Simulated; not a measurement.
# SiH4, revPBE0: a self-consistent calculation at fixed positions

Program: an electronic-structure code (development build), plane waves with its own PAW datasets. The system is an isolated atom, molecule or cluster in a periodic box.

## Input

Lengths are in Å, energies in eV and positions fractional. Keys for the starting density, mixing and convergence are left out.

```yaml
crystal:
  lattice:
    - [12.797044, 0.0, 0.0]
    - [0.0, 12.772943, 0.0]
    - [0.0, 0.0, 12.781727]
  atoms:
    - { symbol: Si, position: [0.516326451, 0.495108761, 0.512580688] }
    - { symbol: H, position: [0.497902695, 0.58279454, 0.550072859] }
    - { symbol: H, position: [0.58358029, 0.496734022, 0.416918734] }
    - { symbol: H, position: [0.41641971, 0.445530927, 0.469773566] }
    - { symbol: H, position: [0.549238446, 0.41720546, 0.583081266] }
kpoints:
  mp_grid: { grid: [1, 1, 1], shift: [0, 0, 0] }
magnetization:
  spin_polarized: false
scf:
  occupations: { method: fermi_dirac }
hamiltonian:
  pseudopotentials: { kind: paw }
  xc: revpbe0
basis:
  ecutwfc: 420
```

## Result

- Free energy: -701.2941 eV per cell, -140.2588 eV per atom (its zero depends on the PAW datasets)
- Valence electrons: 8
- k-points at the start of the run: 1
- Spin: not polarised

Electrons near each atom are the smooth valence density's integral over a sphere (radii in Å: Si 1.40, H 0.66). The spheres may overlap, only waves up to 11 Å⁻¹ are summed, and the values aren't ionic charges.

| Atom | Electrons |
|---|---|
| Si 1 | 4.32 |
| H 2 | 0.89 |
| H 3 | 0.72 |
| H 4 | 0.71 |
| H 5 | 0.78 |

Long-wave Fourier components of the smooth valence density, as its integral over the cell times exp(-iG·r), in electrons:

| h k l | d, Å | Re | Im |
|---|---|---|---|
| 1 0 0 | 12.797 | -7.30 | 0.64 |
| 0 0 1 | 12.782 | -7.30 | 0.37 |
| 0 1 0 | 12.773 | -7.32 | -0.51 |
| 1 0 1 | 9.043 | 6.65 | -0.94 |
| 1 0 -1 | 9.043 | 6.69 | -0.08 |
| 1 1 0 | 9.040 | 6.69 | -0.19 |
| 1 -1 0 | 9.040 | 6.67 | -1.02 |
| 0 1 1 | 9.035 | 6.72 | 0.18 |
| 0 1 -1 | 9.035 | 6.66 | 0.69 |
| 1 1 1 | 7.381 | -6.13 | 0.56 |
| 1 1 -1 | 7.381 | -6.06 | -0.29 |
| 1 -1 1 | 7.381 | -6.10 | 1.04 |
| 1 -1 -1 | 7.381 | -6.13 | 0.63 |
| 2 0 0 | 6.399 | 5.52 | -1.10 |

This state isn't known to be the ground state.
